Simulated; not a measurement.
# RhLi, HSE06: a self-consistent calculation at fixed positions

Program: an electronic-structure code (development build), plane waves with its own PAW datasets. The cell is a known structure type with other elements put in, at an estimated volume. It was generated, and needn't be a real material.

## Input

Lengths are in Å, energies in eV and positions fractional. Keys for the starting density, mixing and convergence are left out.

```yaml
crystal:
  lattice:
    - [1.294094, 2.241436, 0.0]
    - [-1.294094, 2.241436, 0.0]
    - [0.0, 0.0, 4.295866]
  atoms:
    - { symbol: Rh, position: [0.0, 0.0, 0.0], spin: 1.0 }
    - { symbol: Li, position: [0.3333, 0.3334, 0.5] }
kpoints:
  mp_grid: { grid: [8, 8, 4], shift: [0, 0, 0] }
magnetization:
  spin_polarized: true
scf:
  occupations: { method: methfessel_paxton, width: 0.2821 }
hamiltonian:
  pseudopotentials: { kind: paw }
  xc: hse06
basis:
  ecutwfc: 420
```

## Result

- Free energy: -6609.8251 eV per cell, -3304.9126 eV per atom (its zero depends on the PAW datasets)
- Energy extrapolated to zero smearing: -6609.8270 eV per cell
- Valence electrons: 20
- k-points at the start of the run: 63
- Spin: collinear
- Total spin moment of the cell: about 0.4 μB

Electrons near each atom are the smooth valence density's integral over a sphere (radii in Å: Rh 1.40, Li 1.40). The spheres may overlap, only waves up to 11 Å⁻¹ are summed, and the values aren't ionic charges. The spin moments are the program's own, from other spheres that don't overlap.

| Atom | Electrons | Spin moment, μB |
|---|---|---|
| Rh 1 | 16.51 | 0.41 |
| Li 2 | 3.13 | -0.03 |

Long-wave Fourier components of the smooth valence density, as its integral over the cell times exp(-iG·r), in electrons:

| h k l | d, Å | Re | Im |
|---|---|---|---|
| 0 0 1 | 4.296 | 11.2 | 0.00 |
| 0 1 0 | 2.241 | 7.06 | -1.39 |
| 1 0 0 | 2.241 | 7.06 | -1.39 |
| 1 1 0 | 2.241 | 7.06 | 1.39 |
| 0 0 2 | 2.148 | 8.74 | 0.00 |
| 0 1 1 | 1.987 | 7.35 | 1.29 |
| 0 1 -1 | 1.987 | 7.34 | 1.29 |
| 1 0 1 | 1.987 | 7.35 | 1.29 |
| 1 0 -1 | 1.987 | 7.34 | 1.29 |
| 1 1 1 | 1.987 | 7.34 | -1.29 |
| 1 1 -1 | 1.987 | 7.35 | -1.29 |
| 0 1 2 | 1.551 | 3.44 | -1.10 |
| 0 1 -2 | 1.551 | 3.41 | -1.10 |
| 1 0 2 | 1.551 | 3.44 | -1.10 |

This state isn't known to be the ground state.
